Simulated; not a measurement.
# Cu2C2O6, a composed functional: a self-consistent calculation at fixed positions

Program: an electronic-structure code (development build), plane waves with its own PAW datasets. The cell is strained, with displaced atoms. It was generated, and needn't be a real material.

## Input

Lengths are in Å, energies in eV and positions fractional. Keys for the starting density, mixing and convergence are left out.

```yaml
crystal:
  lattice:
    - [4.798815, -0.03258, -0.001978]
    - [-2.427623, 4.270729, 0.049624]
    - [0.016683, -2.775868, 5.178919]
  atoms:
    - { symbol: Cu, position: [0.98514, 0.973425, 0.977126] }
    - { symbol: Cu, position: [0.48186, 0.988649, 0.472485] }
    - { symbol: C, position: [0.283306, 0.527101, 0.746914] }
    - { symbol: C, position: [0.710201, 0.479699, 0.250663] }
    - { symbol: O, position: [0.543334, 0.510306, 0.756952] }
    - { symbol: O, position: [0.282645, 0.797478, 0.771553] }
    - { symbol: O, position: [0.023109, 0.262456, 0.748256] }
    - { symbol: O, position: [0.476064, 0.478225, 0.263979] }
    - { symbol: O, position: [0.717849, 0.199034, 0.230951] }
    - { symbol: O, position: [0.974721, 0.715198, 0.236397] }
kpoints:
  mp_grid: { grid: [3, 3, 2], shift: [0, 0, 0] }
magnetization:
  spin_polarized: false
scf:
  occupations: { method: fermi_dirac, width: 0.0235 }
hamiltonian:
  pseudopotentials: { kind: paw }
  xc: { exchange: pbesol, correlation: pbesol, exx: { coeff: 0.148 } }
basis:
  ecutwfc: 420
```

## Result

The hybrid ran on the mesh above. Its free energy and density were then corrected to a 5×5×4 mesh, by adding the change that a PBEsol run showed between the two meshes.

- Free energy: -17047.4465 eV per cell, -1704.7446 eV per atom (its zero depends on the PAW datasets)
- Valence electrons: 82
- k-points at the start of the run: 10
- Spin: not polarised

Electrons near each atom are the smooth valence density's integral over a sphere (radii in Å: Cu 1.40, C 1.06, O 0.95). The spheres may overlap, only waves up to 11 Å⁻¹ are summed, and the values aren't ionic charges.

| Atom | Electrons |
|---|---|
| Cu 1 | 18.19 |
| Cu 2 | 18.11 |
| C 3 | 5.96 |
| C 4 | 6.63 |
| O 5 | 5.90 |
| O 6 | 5.91 |
| O 7 | 5.89 |
| O 8 | 6.18 |
| O 9 | 5.81 |
| O 10 | 5.95 |

Long-wave Fourier components of the smooth valence density, as its integral over the cell times exp(-iG·r), in electrons:

| h k l | d, Å | Re | Im |
|---|---|---|---|
| 0 0 1 | 5.210 | 1.57 | -0.48 |
| 0 1 -1 | 4.080 | 1.98 | 2.09 |
| 1 -1 0 | 4.072 | 0.33 | -2.72 |
| 1 0 0 | 4.027 | -3.01 | 0.38 |
| 0 1 0 | 3.772 | 18.0 | 3.40 |
| 1 -1 1 | 3.684 | 16.8 | 4.20 |
| 1 0 -1 | 3.653 | 17.8 | -1.77 |
| 1 -1 -1 | 2.879 | 37.1 | -5.66 |
| 1 0 1 | 2.862 | 39.1 | 7.71 |
| 0 1 -2 | 2.845 | 39.8 | -4.30 |
| 0 0 2 | 2.605 | -1.32 | 8.84 |
| 0 1 1 | 2.547 | -0.71 | 1.88 |
| 1 -1 2 | 2.494 | -0.10 | -0.68 |
| 1 0 -2 | 2.485 | 0.29 | 1.73 |

This state isn't known to be the ground state.
